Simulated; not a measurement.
# Sr2MoMgO6, r2SCAN: a self-consistent calculation at fixed positions

Program: an electronic-structure code (development build), plane waves with its own PAW datasets. The cell is strained, with displaced atoms. It was generated, and needn't be a real material.

## Input

Lengths are in Å, energies in eV and positions fractional. Keys for the starting density, mixing and convergence are left out.

```yaml
crystal:
  lattice:
    - [0.003363, 5.652975, 0.062701]
    - [5.594221, 0.004828, 0.08634]
    - [2.738058, 2.782742, -3.927951]
  atoms:
    - { symbol: Sr, position: [0.289287, 0.715167, 0.533825] }
    - { symbol: Sr, position: [0.716367, 0.259373, 0.507493] }
    - { symbol: Mo, position: [0.995929, 0.028869, 0.974622] }
    - { symbol: Mg, position: [0.493264, 0.508871, 0.996378] }
    - { symbol: O, position: [0.286088, 0.298645, 0.434087] }
    - { symbol: O, position: [0.802685, 0.758822, 0.458351] }
    - { symbol: O, position: [0.189189, 0.249509, 0.071921] }
    - { symbol: O, position: [0.719213, 0.68945, 0.090207] }
    - { symbol: O, position: [0.287289, 0.804434, 0.99184] }
    - { symbol: O, position: [0.697839, 0.177023, 0.983784] }
kpoints:
  mp_grid: { grid: [4, 4, 5], shift: [0.5, 0.5, 0.5] }
magnetization:
  spin_polarized: false
scf:
  occupations: { method: fermi_dirac, width: 0.0298 }
  lower_state_search: "off"
hamiltonian:
  pseudopotentials: { kind: paw }
  xc: r2scan
basis:
  ecutwfc: 500
```

## Result

- Free energy: -17424.9946 eV per cell, -1742.4995 eV per atom (its zero depends on the PAW datasets)
- Energy extrapolated to zero smearing: -17424.9946 eV per cell
- Valence electrons: 80
- k-points at the start of the run: 40
- Spin: not polarised

Electrons near each atom are the smooth valence density's integral over a sphere (radii in Å: Sr 1.40, Mo 1.40, Mg 1.40, O 0.95). The spheres may overlap, only waves up to 11 Å⁻¹ are summed, and the values aren't ionic charges.

| Atom | Electrons |
|---|---|
| Sr 1 | 8.06 |
| Sr 2 | 8.13 |
| Mo 3 | 12.99 |
| Mg 4 | 10.34 |
| O 5 | 5.71 |
| O 6 | 5.71 |
| O 7 | 5.69 |
| O 8 | 5.72 |
| O 9 | 5.69 |
| O 10 | 5.76 |

Long-wave Fourier components of the smooth valence density, as its integral over the cell times exp(-iG·r), in electrons:

| h k l | d, Å | Re | Im |
|---|---|---|---|
| 1 0 0 | 4.666 | -2.63 | -0.09 |
| 0 1 0 | 4.651 | 0.81 | -1.37 |
| 1 0 1 | 4.568 | 2.85 | -0.23 |
| 0 1 1 | 4.519 | 6.25 | 1.32 |
| 0 0 1 | 4.000 | 14.7 | -4.53 |
| 1 1 1 | 3.977 | 12.9 | 1.34 |
| 1 -1 0 | 3.973 | 15.5 | 3.89 |
| 1 1 0 | 2.875 | 13.8 | -0.10 |
| 1 -1 1 | 2.827 | 11.6 | -4.30 |
| 2 0 1 | 2.826 | 13.8 | -2.66 |
| 1 -1 -1 | 2.811 | 12.6 | 10.4 |
| 0 2 1 | 2.796 | 16.6 | -2.09 |
| 1 1 2 | 2.769 | 12.0 | 3.94 |
| 0 1 -1 | 2.436 | 3.26 | -3.18 |

This state isn't known to be the ground state.
